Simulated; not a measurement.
# ZrNi3, PBE: a self-consistent calculation at fixed positions

Program: an electronic-structure code (development build), plane waves with its own PAW datasets. The cell is a known structure type with other elements put in, then strained and with its atoms displaced. It was generated, and needn't be a real material.

## Input

Lengths are in Å, energies in eV and positions fractional. Keys for the starting density, mixing and convergence are left out.

```yaml
crystal:
  lattice:
    - [3.61241, 0.022241, -0.149502]
    - [0.022241, 3.597919, 0.001976]
    - [-0.149502, 0.001976, 3.71625]
  atoms:
    - { symbol: Zr, position: [0.99669, 0.003716, 0.986321] }
    - { symbol: Ni, position: [0.063601, 0.489294, 0.456822] }
    - { symbol: Ni, position: [0.506574, 0.970496, 0.535083] }
    - { symbol: Ni, position: [0.511841, 0.518998, 0.971289] }
kpoints:
  mp_grid: { grid: [5, 5, 5], shift: [0.0, 0.5, 0.5] }
magnetization:
  spin_polarized: false
scf:
  occupations: { method: fermi_dirac }
  lower_state_search: "off"
hamiltonian:
  pseudopotentials: { kind: paw }
  xc: pbe
basis:
  ecutwfc: 420
```

## Result

- Free energy: -21703.8613 eV per cell, -5425.9653 eV per atom (its zero depends on the PAW datasets)
- Energy extrapolated to zero smearing: -21703.8406 eV per cell
- Valence electrons: 66
- k-points at the start of the run: 63
- Spin: not polarised

Electrons near each atom are the smooth valence density's integral over a sphere (radii in Å: Zr 1.40, Ni 1.38). The spheres may overlap, only waves up to 11 Å⁻¹ are summed, and the values aren't ionic charges.

| Atom | Electrons |
|---|---|
| Zr 1 | 10.63 |
| Ni 2 | 18.08 |
| Ni 3 | 18.16 |
| Ni 4 | 18.15 |

Long-wave Fourier components of the smooth valence density, as its integral over the cell times exp(-iG·r), in electrons:

| h k l | d, Å | Re | Im |
|---|---|---|---|
| 0 0 1 | 3.707 | -6.87 | 2.58 |
| 1 0 0 | 3.603 | -8.64 | -3.88 |
| 0 1 0 | 3.598 | -7.65 | 3.32 |
| 1 0 -1 | 2.696 | -4.70 | 13.3 |
| 0 1 1 | 2.584 | -8.36 | 4.22 |
| 0 1 -1 | 2.579 | -6.37 | -4.35 |
| 1 1 0 | 2.562 | -7.09 | -0.15 |
| 1 -1 0 | 2.530 | -6.02 | 9.14 |
| 1 0 1 | 2.485 | -7.91 | -2.45 |
| 1 1 -1 | 2.166 | 33.5 | -6.74 |
| 1 -1 -1 | 2.149 | 33.8 | -9.13 |
| 1 1 1 | 2.054 | 35.2 | -1.34 |
| 1 -1 1 | 2.035 | 33.5 | -3.84 |
| 0 0 2 | 1.853 | 28.9 | 4.78 |

This state isn't known to be the ground state.
